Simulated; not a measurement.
# O6Ba2Te2Pt, PBE: a self-consistent calculation at fixed positions

Program: an electronic-structure code (development build), plane waves with its own PAW datasets. The cell is a crystal's, with a point defect. It was generated, and needn't be a real material.

## Input

Lengths are in Å, energies in eV and positions fractional. Keys for the starting density, mixing and convergence are left out.

```yaml
crystal:
  lattice:
    - [4.763509, -0.06716, 0.042059]
    - [-0.08615, 6.076318, -0.055247]
    - [-2.000384, -0.034277, 6.79589]
  atoms:
    - { symbol: O, position: [0.192977, 0.019209, 0.305845] }
    - { symbol: O, position: [0.816015, 0.496795, 0.669486] }
    - { symbol: O, position: [0.808395, 0.986343, 0.687328] }
    - { symbol: O, position: [0.176221, 0.515791, 0.310912] }
    - { symbol: O, position: [0.645694, 0.251657, 0.099306] }
    - { symbol: O, position: [0.33499, 0.763874, 0.89997] }
    - { symbol: Ba, position: [0.302773, 0.239596, 0.702147] }
    - { symbol: Ba, position: [0.651946, 0.755171, 0.320803] }
    - { symbol: Te, position: [0.037047, 0.265791, 0.157898] }
    - { symbol: Te, position: [0.94014, 0.747313, 0.851726] }
    - { symbol: Pt, position: [0.583403, 0.231858, 0.341973] }
kpoints:
  mp_grid: { grid: [4, 3, 3], shift: [0.5, 0.5, 0.0] }
magnetization:
  spin_polarized: false
scf:
  occupations: { method: fermi_dirac }
  lower_state_search: "off"
hamiltonian:
  pseudopotentials: { kind: paw }
  xc: pbe
basis:
  ecutwfc: 420
```

## Result

- Free energy: -41784.5267 eV per cell, -3798.5933 eV per atom (its zero depends on the PAW datasets)
- Energy extrapolated to zero smearing: -41784.5253 eV per cell
- Valence electrons: 106
- k-points at the start of the run: 18
- Spin: not polarised

Electrons near each atom are the smooth valence density's integral over a sphere (radii in Å: O 0.95, Ba 1.40, Te 1.40, Pt 1.40). The spheres may overlap, only waves up to 11 Å⁻¹ are summed, and the values aren't ionic charges.

| Atom | Electrons |
|---|---|
| O 1 | 5.72 |
| O 2 | 5.63 |
| O 3 | 5.69 |
| O 4 | 5.72 |
| O 5 | 5.94 |
| O 6 | 5.71 |
| Ba 7 | 7.34 |
| Ba 8 | 7.41 |
| Te 9 | 15.22 |
| Te 10 | 14.83 |
| Pt 11 | 17.53 |

Long-wave Fourier components of the smooth valence density, as its integral over the cell times exp(-iG·r), in electrons:

| h k l | d, Å | Re | Im |
|---|---|---|---|
| 0 0 1 | 6.812 | 1.60 | -14.1 |
| 0 1 0 | 6.074 | 1.30 | -15.3 |
| 1 0 0 | 4.580 | 7.67 | 7.86 |
| 0 1 -1 | 4.575 | 26.5 | 7.33 |
| 0 1 1 | 4.494 | -27.9 | 7.66 |
| 1 0 -1 | 4.400 | 16.7 | -14.9 |
| 1 -1 0 | 3.715 | -2.95 | -9.68 |
| 1 1 0 | 3.601 | -3.94 | 9.97 |
| 1 -1 -1 | 3.596 | -11.0 | -4.57 |
| 1 1 -1 | 3.531 | 9.77 | 0.22 |
| 0 0 2 | 3.406 | -28.1 | 11.6 |
| 1 0 1 | 3.394 | 6.21 | 5.16 |
| 1 0 -2 | 3.183 | -10.6 | 9.50 |
| 0 2 0 | 3.037 | -27.2 | -1.31 |

This state isn't known to be the ground state.
